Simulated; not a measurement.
# Ta8Zn4Si4, a composed functional: a self-consistent calculation at fixed positions

Program: an electronic-structure code (development build), plane waves with its own PAW datasets. The cell is a known structure type with other elements put in, at an estimated volume. It was generated, and needn't be a real material.

## Input

Lengths are in Å, energies in eV and positions fractional. Keys for the starting density, mixing and convergence are left out.

```yaml
crystal:
  lattice:
    - [4.546069, 0.0, 0.0]
    - [-2.273034, 3.937011, 0.0]
    - [0.0, 0.0, 17.606249]
  atoms:
    - { symbol: Ta, position: [0.3333, 0.6667, 0.042] }
    - { symbol: Ta, position: [0.6667, 0.3333, 0.958] }
    - { symbol: Zn, position: [0.0, 0.0, 0.385] }
    - { symbol: Zn, position: [0.0, 0.0, 0.615] }
    - { symbol: Ta, position: [0.3333, 0.6667, 0.542] }
    - { symbol: Ta, position: [0.6667, 0.3333, 0.458] }
    - { symbol: Zn, position: [0.0, 0.0, 0.135] }
    - { symbol: Zn, position: [0.0, 0.0, 0.865] }
    - { symbol: Si, position: [0.3333, 0.6667, 0.875] }
    - { symbol: Si, position: [0.6667, 0.3333, 0.125] }
    - { symbol: Ta, position: [0.3333, 0.6667, 0.708] }
    - { symbol: Ta, position: [0.6667, 0.3333, 0.292] }
    - { symbol: Ta, position: [0.3333, 0.6667, 0.208] }
    - { symbol: Ta, position: [0.6667, 0.3333, 0.792] }
    - { symbol: Si, position: [0.3333, 0.6667, 0.375] }
    - { symbol: Si, position: [0.6667, 0.3333, 0.625] }
kpoints:
  mp_grid: { grid: [5, 5, 1], shift: [0.0, 0.0, 0.5] }
magnetization:
  spin_polarized: false
scf:
  occupations: { method: fermi_dirac }
  lower_state_search: "off"
hamiltonian:
  pseudopotentials: { kind: paw }
  xc:
    exchange: { pbe: { weight: 1.0, kappa: 0.72, mu: 0.2781 } }
    correlation: { pbe: { weight: 1.0, beta: 0.0398 } }
basis:
  ecutwfc: 420
```

## Result

- Free energy: -96209.9842 eV per cell, -6013.1240 eV per atom (its zero depends on the PAW datasets)
- Energy extrapolated to zero smearing: -96209.7252 eV per cell
- Valence electrons: 168
- k-points at the start of the run: 9
- Spin: not polarised

Electrons near each atom are the smooth valence density's integral over a sphere (radii in Å: Ta 1.40, Zn 1.40, Si 1.40). The spheres may overlap, only waves up to 11 Å⁻¹ are summed, and the values aren't ionic charges.

| Atom | Electrons |
|---|---|
| Ta 1 | 11.04 |
| Ta 2 | 11.04 |
| Zn 3 | 11.28 |
| Zn 4 | 11.28 |
| Ta 5 | 11.08 |
| Ta 6 | 11.08 |
| Zn 7 | 11.27 |
| Zn 8 | 11.27 |
| Si 9 | 3.31 |
| Si 10 | 3.31 |
| Ta 11 | 11.04 |
| Ta 12 | 11.04 |
| Ta 13 | 11.07 |
| Ta 14 | 11.07 |
| Si 15 | 3.30 |
| Si 16 | 3.30 |

Long-wave Fourier components of the smooth valence density, as its integral over the cell times exp(-iG·r), in electrons:

| h k l | d, Å | Re | Im |
|---|---|---|---|
| 0 0 1 | 17.606 | -2.10 | 0.00 |
| 0 0 3 | 5.869 | -5.70 | 0.00 |
| 0 0 4 | 4.402 | -11.1 | 0.00 |
| 0 1 0 | 3.937 | 0.27 | 0.00 |
| 1 0 0 | 3.937 | 0.27 | 0.00 |
| 1 -1 0 | 3.937 | 0.22 | 0.00 |
| 0 1 1 | 3.842 | -1.67 | 0.00 |
| 0 1 -1 | 3.842 | -1.69 | 0.00 |
| 1 0 1 | 3.842 | -1.69 | 0.00 |
| 1 0 -1 | 3.842 | -1.67 | 0.00 |
| 1 -1 1 | 3.842 | -1.67 | 0.00 |
| 1 -1 -1 | 3.842 | -1.69 | 0.00 |
| 0 1 2 | 3.594 | 21.9 | 0.00 |
| 0 1 -2 | 3.594 | -21.9 | 0.00 |

This state isn't known to be the ground state.
